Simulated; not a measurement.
# C2H6, r2SCAN: a self-consistent calculation at fixed positions

Program: an electronic-structure code (development build), plane waves with its own PAW datasets. The system is an isolated atom, molecule or cluster in a periodic box.

## Input

Lengths are in Å, energies in eV and positions fractional. Keys for the starting density, mixing and convergence are left out.

```yaml
crystal:
  lattice:
    - [14.482156, 0.0, 0.0]
    - [0.0, 14.810483, 0.0]
    - [0.0, 0.0, 14.319594]
  atoms:
    - { symbol: C, position: [0.478850292, 0.450429521, 0.468431692] }
    - { symbol: C, position: [0.514244317, 0.534947361, 0.506765893] }
    - { symbol: H, position: [0.467334955, 0.403781769, 0.520449196] }
    - { symbol: H, position: [0.527536424, 0.425231699, 0.417623778] }
    - { symbol: H, position: [0.412935945, 0.466703222, 0.438533715] }
    - { symbol: H, position: [0.587064055, 0.547822773, 0.488450688] }
    - { symbol: H, position: [0.51214616, 0.537984983, 0.582376222] }
    - { symbol: H, position: [0.477884726, 0.596218231, 0.477810394] }
kpoints:
  mp_grid: { grid: [1, 1, 1], shift: [0.0, 0.0, 0.0] }
magnetization:
  spin_polarized: false
scf:
  occupations: { method: fermi_dirac }
  lower_state_search: "off"
hamiltonian:
  pseudopotentials: { kind: paw }
  xc: r2scan
basis:
  ecutwfc: 500
```

## Result

- Free energy: -600.2981 eV per cell, -75.0373 eV per atom (its zero depends on the PAW datasets)
- Energy extrapolated to zero smearing: -600.2981 eV per cell
- Valence electrons: 14
- k-points at the start of the run: 1
- Spin: not polarised

Electrons near each atom are the smooth valence density's integral over a sphere (radii in Å: C 1.06, H 0.66). The spheres may overlap, only waves up to 11 Å⁻¹ are summed, and the values aren't ionic charges.

| Atom | Electrons |
|---|---|
| C 1 | 4.84 |
| C 2 | 4.69 |
| H 3 | 0.96 |
| H 4 | 0.90 |
| H 5 | 0.91 |
| H 6 | 0.87 |
| H 7 | 0.89 |
| H 8 | 0.84 |

Long-wave Fourier components of the smooth valence density, as its integral over the cell times exp(-iG·r), in electrons:

| h k l | d, Å | Re | Im |
|---|---|---|---|
| 0 1 0 | 14.810 | -12.9 | -0.47 |
| 1 0 0 | 14.482 | -13.3 | -0.26 |
| 0 0 1 | 14.320 | -13.3 | -1.06 |
| 1 1 0 | 10.355 | 11.8 | 0.66 |
| 1 -1 0 | 10.355 | 12.7 | -0.24 |
| 0 1 1 | 10.295 | 11.7 | 1.35 |
| 0 1 -1 | 10.295 | 12.7 | -0.55 |
| 1 0 1 | 10.182 | 12.4 | 1.20 |
| 1 0 -1 | 10.182 | 12.9 | -0.73 |
| 1 1 1 | 8.391 | -10.5 | -1.42 |
| 1 1 -1 | 8.391 | -11.9 | 0.28 |
| 1 -1 1 | 8.391 | -12.4 | -0.69 |
| 1 -1 -1 | 8.391 | -11.8 | 1.08 |
| 0 2 0 | 7.405 | 9.94 | 0.75 |

This state isn't known to be the ground state.
